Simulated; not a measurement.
# Au8Sn2Mg2, LDA: a self-consistent calculation at fixed positions

Program: an electronic-structure code (development build), plane waves with its own PAW datasets. The cell is a slab in vacuum. It was generated, and needn't be a real material.

## Input

Lengths are in Å, energies in eV and positions fractional. Keys for the starting density, mixing and convergence are left out.

```yaml
crystal:
  lattice:
    - [5.330984, 0.0, 0.0]
    - [2.680235, -4.566832, 0.0]
    - [0.0, 0.0, 24.14191644]
  atoms:
    - { symbol: Au, position: [0.890017, 0.880456, 0.48966578] }
    - { symbol: Au, position: [0.221663, 0.222999, 0.64791528] }
    - { symbol: Au, position: [0.643295, 0.776551, 0.39909201] }
    - { symbol: Au, position: [0.972896, 0.105664, 0.54994533] }
    - { symbol: Au, position: [0.393752, 0.854198, 0.4824126] }
    - { symbol: Au, position: [0.651091, 0.263367, 0.64669188] }
    - { symbol: Au, position: [0.88587, 0.384374, 0.47346197] }
    - { symbol: Au, position: [0.291586, 0.688707, 0.64640286] }
    - { symbol: Sn, position: [0.013937, 0.097085, 0.35208473] }
    - { symbol: Sn, position: [0.422553, 0.307204, 0.54927935] }
    - { symbol: Mg, position: [0.465749, 0.339794, 0.39915088] }
    - { symbol: Mg, position: [0.744086, 0.765013, 0.58128021] }
kpoints:
  mp_grid: { grid: [4, 4, 1], shift: [0.0, 0.0, 0.0] }
magnetization:
  spin_polarized: false
scf:
  occupations: { method: gaussian, width: 0.2561 }
  lower_state_search: "off"
hamiltonian:
  pseudopotentials: { kind: paw }
  xc: lda
efield:
  axis: 3
  dipole_correction: true
basis:
  ecutwfc: 420
```

## Result

- Free energy: -118469.6809 eV per cell, -9872.4734 eV per atom (its zero depends on the PAW datasets)
- Energy extrapolated to zero smearing: -118469.6106 eV per cell
- Valence electrons: 200
- k-points at the start of the run: 10
- Spin: not polarised

Electrons near each atom are the smooth valence density's integral over a sphere (radii in Å: Au 1.40, Sn 1.40, Mg 1.40). The spheres may overlap, only waves up to 11 Å⁻¹ are summed, and the values aren't ionic charges.

| Atom | Electrons |
|---|---|
| Au 1 | 18.85 |
| Au 2 | 18.06 |
| Au 3 | 18.14 |
| Au 4 | 19.10 |
| Au 5 | 18.38 |
| Au 6 | 18.65 |
| Au 7 | 18.44 |
| Au 8 | 18.48 |
| Sn 9 | 12.08 |
| Sn 10 | 12.52 |
| Mg 11 | 8.88 |
| Mg 12 | 9.13 |

Long-wave Fourier components of the smooth valence density, as its integral over the cell times exp(-iG·r), in electrons:

| h k l | d, Å | Re | Im |
|---|---|---|---|
| 0 0 1 | 24.142 | -161 | 25.4 |
| 0 0 2 | 12.071 | 73.8 | -27.8 |
| 0 0 3 | 8.047 | 2.22 | 5.34 |
| 0 0 4 | 6.035 | -24.2 | 21.1 |
| 0 0 5 | 4.828 | -2.64 | -28.2 |
| 1 1 0 | 4.611 | 15.5 | -13.4 |
| 1 0 0 | 4.598 | -0.53 | 8.13 |
| 0 1 0 | 4.567 | 20.6 | -12.8 |
| 1 1 1 | 4.529 | -22.6 | 22.8 |
| 1 1 -1 | 4.529 | 3.91 | 1.80 |
| 1 0 1 | 4.516 | 14.9 | -18.2 |
| 1 0 -1 | 4.516 | -19.3 | -6.46 |
| 0 1 1 | 4.487 | -3.66 | -0.73 |
| 0 1 -1 | 4.487 | -33.4 | 11.9 |

This state isn't known to be the ground state.
